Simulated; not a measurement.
# S4Tl2In2, PBE: a self-consistent calculation at fixed positions

Program: an electronic-structure code (development build), plane waves with its own PAW datasets. The cell is disordered. It was generated, and needn't be a real material.

## Input

Lengths are in Å, energies in eV and positions fractional. Keys for the starting density, mixing and convergence are left out.

```yaml
crystal:
  lattice:
    - [5.118525, 0.286456, -0.765627]
    - [0.774099, 6.673873, -0.190171]
    - [-1.018182, 0.197281, 5.908132]
  atoms:
    - { symbol: S, position: [0.635158, 0.797112, 0.347441] }
    - { symbol: S, position: [0.802097, 0.999576, 0.734026] }
    - { symbol: S, position: [0.648269, 0.335664, 0.92474] }
    - { symbol: S, position: [0.319586, 0.107746, 0.070266] }
    - { symbol: Tl, position: [0.658696, 0.351037, 0.410817] }
    - { symbol: Tl, position: [0.117823, 0.677032, 0.072929] }
    - { symbol: In, position: [0.175839, 0.570618, 0.586736] }
    - { symbol: In, position: [0.214792, 0.034872, 0.512457] }
kpoints:
  mp_grid: { grid: [4, 3, 3], shift: [0.0, 0.5, 0.0] }
magnetization:
  spin_polarized: false
scf:
  occupations: { method: fermi_dirac }
  lower_state_search: "off"
hamiltonian:
  pseudopotentials: { kind: paw }
  xc: pbe
basis:
  ecutwfc: 420
```

## Result

- Free energy: -37690.2492 eV per cell, -4711.2812 eV per atom (its zero depends on the PAW datasets)
- Energy extrapolated to zero smearing: -37690.1612 eV per cell
- Valence electrons: 76
- k-points at the start of the run: 19
- Spin: not polarised

Electrons near each atom are the smooth valence density's integral over a sphere (radii in Å: S 1.32, Tl 1.40, In 1.40). The spheres may overlap, only waves up to 11 Å⁻¹ are summed, and the values aren't ionic charges.

| Atom | Electrons |
|---|---|
| S 1 | 5.11 |
| S 2 | 5.09 |
| S 3 | 5.06 |
| S 4 | 5.01 |
| Tl 5 | 11.27 |
| Tl 6 | 11.23 |
| In 7 | 11.36 |
| In 8 | 11.31 |

Long-wave Fourier components of the smooth valence density, as the integral over the cell of the density times exp(-iG·r), in electrons:

| h k l | d, Å | Re | Im |
|---|---|---|---|
| 0 1 0 | 6.614 | -2.85 | 0.72 |
| 0 0 1 | 5.696 | -14.1 | -2.92 |
| 1 0 0 | 4.848 | 2.78 | -10.4 |
| 1 0 -1 | 4.443 | 0.13 | -3.22 |
| 0 1 1 | 4.408 | 0.34 | 6.57 |
| 1 1 0 | 4.289 | 9.61 | 9.04 |
| 0 1 -1 | 4.230 | -2.35 | 3.02 |
| 1 1 -1 | 3.932 | 3.16 | 7.42 |
| 1 -1 0 | 3.617 | -11.3 | -13.5 |
| 1 -1 -1 | 3.485 | 4.39 | -0.80 |
| 0 2 0 | 3.307 | 5.37 | -7.10 |
| 1 0 1 | 3.226 | 4.11 | 6.18 |
| 1 1 1 | 3.076 | -7.33 | 7.52 |
| 1 2 0 | 2.990 | -18.4 | -22.6 |

This state isn't known to be the ground state.
